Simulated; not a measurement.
# Li, PBE: a self-consistent calculation at fixed positions

Program: an electronic-structure code (development build), plane waves with its own PAW datasets. The cell is a known structure type with other elements put in, then strained and with its atoms displaced. It was generated, and needn't be a real material.

## Input

Lengths are in Å, energies in eV and positions fractional. Keys for the starting density, mixing and convergence are left out.

```yaml
crystal:
  lattice:
    - [-0.04853, 1.818869, 1.821985]
    - [1.818544, -0.018796, 1.792251]
    - [1.842265, 1.812856, -0.042517]
  atoms:
    - { symbol: Li, position: [0.993602, 0.133661, 0.962615] }
kpoints:
  mp_grid: { grid: [8, 8, 8], shift: [0.0, 0.0, 0.5] }
magnetization:
  spin_polarized: false
scf:
  occupations: { method: fermi_dirac }
  lower_state_search: "off"
hamiltonian:
  pseudopotentials: { kind: paw }
  xc: pbe
basis:
  ecutwfc: 420
```

## Result

- Free energy: -204.4317 eV per cell, -204.4317 eV per atom (its zero depends on the PAW datasets)
- Energy extrapolated to zero smearing: -204.4252 eV per cell
- Valence electrons: 3
- k-points at the start of the run: 256
- Spin: not polarised

Electrons near each atom are the smooth valence density's integral over a sphere (radii in Å: Li 1.40). The spheres may overlap, only waves up to 11 Å⁻¹ are summed, and the values aren't ionic charges.

| Atom | Electrons |
|---|---|
| Li 1 | 2.88 |

Long-wave Fourier components of the smooth valence density, as its integral over the cell times exp(-iG·r), in electrons:

| h k l | d, Å | Re | Im |
|---|---|---|---|
| 1 0 0 | 2.152 | 1.52 | 0.06 |
| 0 0 1 | 2.143 | 1.48 | 0.35 |
| 0 1 0 | 2.107 | 1.01 | -1.13 |
| 1 1 1 | 2.078 | 1.27 | -0.81 |
| 0 1 1 | 1.853 | 1.18 | -0.81 |
| 1 1 0 | 1.827 | 0.99 | -1.02 |
| 1 0 1 | 1.825 | 1.37 | 0.39 |
| 1 0 -1 | 1.328 | 1.07 | -0.21 |
| 1 -1 0 | 1.309 | 0.69 | 0.83 |
| 0 1 -1 | 1.296 | 0.51 | -0.94 |
| 1 1 2 | 1.292 | 1.00 | -0.34 |
| 2 1 1 | 1.287 | 0.91 | -0.53 |
| 1 2 1 | 1.276 | 0.17 | -1.03 |
| 1 -1 -1 | 1.131 | 0.70 | 0.53 |

This state isn't known to be the ground state.
